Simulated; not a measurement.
# NaScSe2, PBE: a self-consistent calculation at fixed positions

Program: an electronic-structure code (development build), plane waves with its own PAW datasets. The cell matches entry 7062019 of the Crystallography Open Database, at 1.038 times its volume per atom.

## Input

Lengths are in Å, energies in eV and positions fractional. Keys for the starting density, mixing and convergence are left out.

```yaml
crystal:
  lattice:
    - [1.984377, 3.437042, 0.0]
    - [-1.984377, 3.437042, 0.0]
    - [0.0, -2.291358, 6.990126]
  atoms:
    - { symbol: Na, position: [0.0, 0.0, 0.0] }
    - { symbol: Sc, position: [0.5, 0.5, 0.5] }
    - { symbol: Se, position: [0.23958, 0.23958, 0.71874] }
    - { symbol: Se, position: [0.76042, 0.76042, 0.28126] }
kpoints:
  mp_grid: { grid: [5, 5, 3], shift: [0.0, 0.0, 0.0] }
magnetization:
  spin_polarized: false
scf:
  occupations: { method: fermi_dirac }
  lower_state_search: "off"
hamiltonian:
  pseudopotentials: { kind: paw }
  xc: pbe
basis:
  ecutwfc: 420
```

## Result

- Free energy: -14566.7268 eV per cell, -3641.6817 eV per atom (its zero depends on the PAW datasets)
- Energy extrapolated to zero smearing: -14566.7267 eV per cell
- Valence electrons: 52
- k-points at the start of the run: 24
- Spin: not polarised

Electrons near each atom are the smooth valence density's integral over a sphere (radii in Å: Na 1.40, Sc 1.40, Se 1.40). The spheres may overlap, only waves up to 11 Å⁻¹ are summed, and the values aren't ionic charges.

| Atom | Electrons |
|---|---|
| Na 1 | 8.26 |
| Sc 2 | 9.41 |
| Se 3 | 15.10 |
| Se 4 | 15.10 |

Long-wave Fourier components of the smooth valence density, as its integral over the cell times exp(-iG·r), in electrons:

| h k l | d, Å | Re | Im |
|---|---|---|---|
| 0 0 1 | 6.990 | -7.11 | 0.00 |
| 0 0 2 | 3.495 | -8.10 | 0.00 |
| 0 1 0 | 3.392 | 1.64 | 0.00 |
| 1 1 -1 | 3.392 | 1.64 | 0.00 |
| 1 0 0 | 3.392 | 1.64 | 0.00 |
| 0 1 -1 | 3.266 | -9.33 | 0.00 |
| 1 0 -1 | 3.266 | -9.33 | 0.00 |
| 1 1 0 | 3.266 | -9.33 | 0.00 |
| 0 1 1 | 2.874 | 33.0 | 0.00 |
| 1 1 -2 | 2.874 | 33.0 | 0.00 |
| 1 0 1 | 2.874 | 33.0 | 0.00 |
| 0 1 -2 | 2.658 | 7.15 | 0.00 |
| 1 1 1 | 2.658 | 7.15 | 0.00 |
| 1 0 -2 | 2.658 | 7.15 | 0.00 |

This state isn't known to be the ground state.
